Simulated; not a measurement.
# SBi2, PBE: a self-consistent calculation at fixed positions

Program: an electronic-structure code (development build), plane waves with its own PAW datasets. The system is an isolated atom, molecule or cluster in a periodic box.

## Input

Lengths are in Å, energies in eV and positions fractional. Keys for the starting density, mixing and convergence are left out.

```yaml
crystal:
  lattice:
    - [11.836769, 0.0, 0.0]
    - [0.0, 9.39628, 0.0]
    - [0.0, 0.0, 10.154354]
  atoms:
    - { symbol: S, position: [0.439283364, 0.581572066, 0.387190153] }
    - { symbol: Bi, position: [0.33215704, 0.418427934, 0.612809847] }
    - { symbol: Bi, position: [0.66784296, 0.533761603, 0.521410558] }
kpoints:
  mp_grid: { grid: [1, 1, 1], shift: [0.0, 0.0, 0.0] }
magnetization:
  spin_polarized: false
scf:
  occupations: { method: fermi_dirac, width: 0.0135 }
  lower_state_search: "off"
hamiltonian:
  pseudopotentials: { kind: paw }
  xc: pbe
basis:
  ecutwfc: 420
```

## Result

- Free energy: -25689.9846 eV per cell, -8563.3282 eV per atom (its zero depends on the PAW datasets)
- Energy extrapolated to zero smearing: -25689.9772 eV per cell
- Valence electrons: 36
- k-points at the start of the run: 1
- Spin: not polarised

Electrons near each atom are the smooth valence density's integral over a sphere (radii in Å: S 1.32, Bi 1.40). The spheres may overlap, only waves up to 11 Å⁻¹ are summed, and the values aren't ionic charges.

| Atom | Electrons |
|---|---|
| S 1 | 4.88 |
| Bi 2 | 12.59 |
| Bi 3 | 12.59 |

Long-wave Fourier components of the smooth valence density, as its integral over the cell times exp(-iG·r), in electrons:

| h k l | d, Å | Re | Im |
|---|---|---|---|
| 1 0 0 | 11.837 | -19.6 | -2.17 |
| 0 0 1 | 10.154 | -28.7 | 7.14 |
| 0 1 0 | 9.396 | -30.3 | -1.05 |
| 1 0 1 | 7.707 | 20.0 | -3.02 |
| 1 0 -1 | 7.707 | 10.8 | 0.83 |
| 1 1 0 | 7.359 | 9.44 | -0.05 |
| 1 -1 0 | 7.359 | 23.3 | 1.13 |
| 0 1 1 | 6.897 | 29.7 | -5.84 |
| 0 1 -1 | 6.897 | 19.1 | 6.19 |
| 1 1 1 | 5.959 | -14.3 | 0.20 |
| 1 1 -1 | 5.959 | -0.62 | 5.29 |
| 1 -1 1 | 5.959 | -18.9 | 7.26 |
| 1 -1 -1 | 5.959 | -18.1 | -4.60 |
| 2 0 0 | 5.918 | -8.90 | 3.33 |

This state isn't known to be the ground state.
